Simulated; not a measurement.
# Ti6Ag2Dy2Ge6, PBE: a self-consistent calculation at fixed positions

Program: an electronic-structure code (development build), plane waves with its own PAW datasets. The cell is a stack of two films. It was generated, and needn't be a real material.

## Input

Lengths are in Å, energies in eV and positions fractional. Keys for the starting density, mixing and convergence are left out.

```yaml
crystal:
  lattice:
    - [4.176672, -0.024651, -0.013186]
    - [0.023573, -3.879934, -0.008668]
    - [-0.062234, 0.042781, 19.284407]
  atoms:
    - { symbol: Ti, position: [0.546736, 0.586779, 0.054516] }
    - { symbol: Ti, position: [0.522183, 0.536763, 0.274516] }
    - { symbol: Ti, position: [0.022581, 0.585437, 0.164865] }
    - { symbol: Ti, position: [0.034379, 0.568935, 0.387789] }
    - { symbol: Ag, position: [0.520758, 0.056552, 0.166629] }
    - { symbol: Ag, position: [0.537714, 0.069293, 0.387207] }
    - { symbol: Ti, position: [0.036477, 0.059371, 0.056373] }
    - { symbol: Ti, position: [0.023388, 0.05923, 0.275509] }
    - { symbol: Dy, position: [0.963345, 0.710092, 0.697741] }
    - { symbol: Dy, position: [0.979744, 0.226626, 0.520087] }
    - { symbol: Ge, position: [0.45981, 0.715488, 0.572132] }
    - { symbol: Ge, position: [0.435737, 0.222823, 0.651141] }
    - { symbol: Ge, position: [0.444529, 0.736837, 0.815868] }
    - { symbol: Ge, position: [0.975606, 0.191198, 0.930505] }
    - { symbol: Ge, position: [0.42843, 0.67826, 0.929767] }
    - { symbol: Ge, position: [0.975584, 0.183185, 0.821219] }
kpoints:
  mp_grid: { grid: [4, 5, 1], shift: [0.5, 0.5, 0.5] }
magnetization:
  spin_polarized: false
scf:
  occupations: { method: fermi_dirac }
  lower_state_search: "off"
hamiltonian:
  pseudopotentials: { kind: paw }
  xc: pbe
basis:
  ecutwfc: 420
```

## Result

- Free energy: -77151.9549 eV per cell, -4821.9972 eV per atom (its zero depends on the PAW datasets)
- Energy extrapolated to zero smearing: -77150.9709 eV per cell
- Valence electrons: 234
- k-points at the start of the run: 10
- Spin: not polarised

Electrons near each atom are the smooth valence density's integral over a sphere (radii in Å: Ti 1.40, Ag 1.40, Dy 1.40, Ge 1.40). The spheres may overlap, only waves up to 11 Å⁻¹ are summed, and the values aren't ionic charges.

| Atom | Electrons |
|---|---|
| Ti 1 | 10.90 |
| Ti 2 | 10.87 |
| Ti 3 | 10.88 |
| Ti 4 | 10.75 |
| Ag 5 | 18.33 |
| Ag 6 | 18.18 |
| Ti 7 | 10.92 |
| Ti 8 | 10.90 |
| Dy 9 | 17.95 |
| Dy 10 | 17.91 |
| Ge 11 | 13.10 |
| Ge 12 | 13.10 |
| Ge 13 | 13.07 |
| Ge 14 | 13.26 |
| Ge 15 | 13.14 |
| Ge 16 | 13.21 |

Long-wave Fourier components of the smooth valence density, as its integral over the cell times exp(-iG·r), in electrons:

| h k l | d, Å | Re | Im |
|---|---|---|---|
| 0 0 1 | 19.284 | 0.88 | -2.39 |
| 0 0 2 | 9.642 | -7.20 | -2.70 |
| 0 0 3 | 6.428 | -3.18 | 6.94 |
| 0 0 4 | 4.821 | -20.4 | 2.97 |
| 1 0 0 | 4.176 | -1.58 | -4.32 |
| 1 0 -1 | 4.087 | -7.21 | -14.4 |
| 1 0 1 | 4.076 | 5.54 | 10.6 |
| 0 1 0 | 3.880 | 12.8 | -2.90 |
| 0 0 5 | 3.857 | 2.96 | 11.1 |
| 1 0 -2 | 3.841 | 3.18 | -7.42 |
| 1 0 2 | 3.824 | 2.09 | 4.94 |
| 0 1 -1 | 3.807 | 11.8 | 18.2 |
| 0 1 1 | 3.800 | -10.9 | 0.45 |
| 0 1 -2 | 3.605 | -7.70 | -17.2 |

This state isn't known to be the ground state.
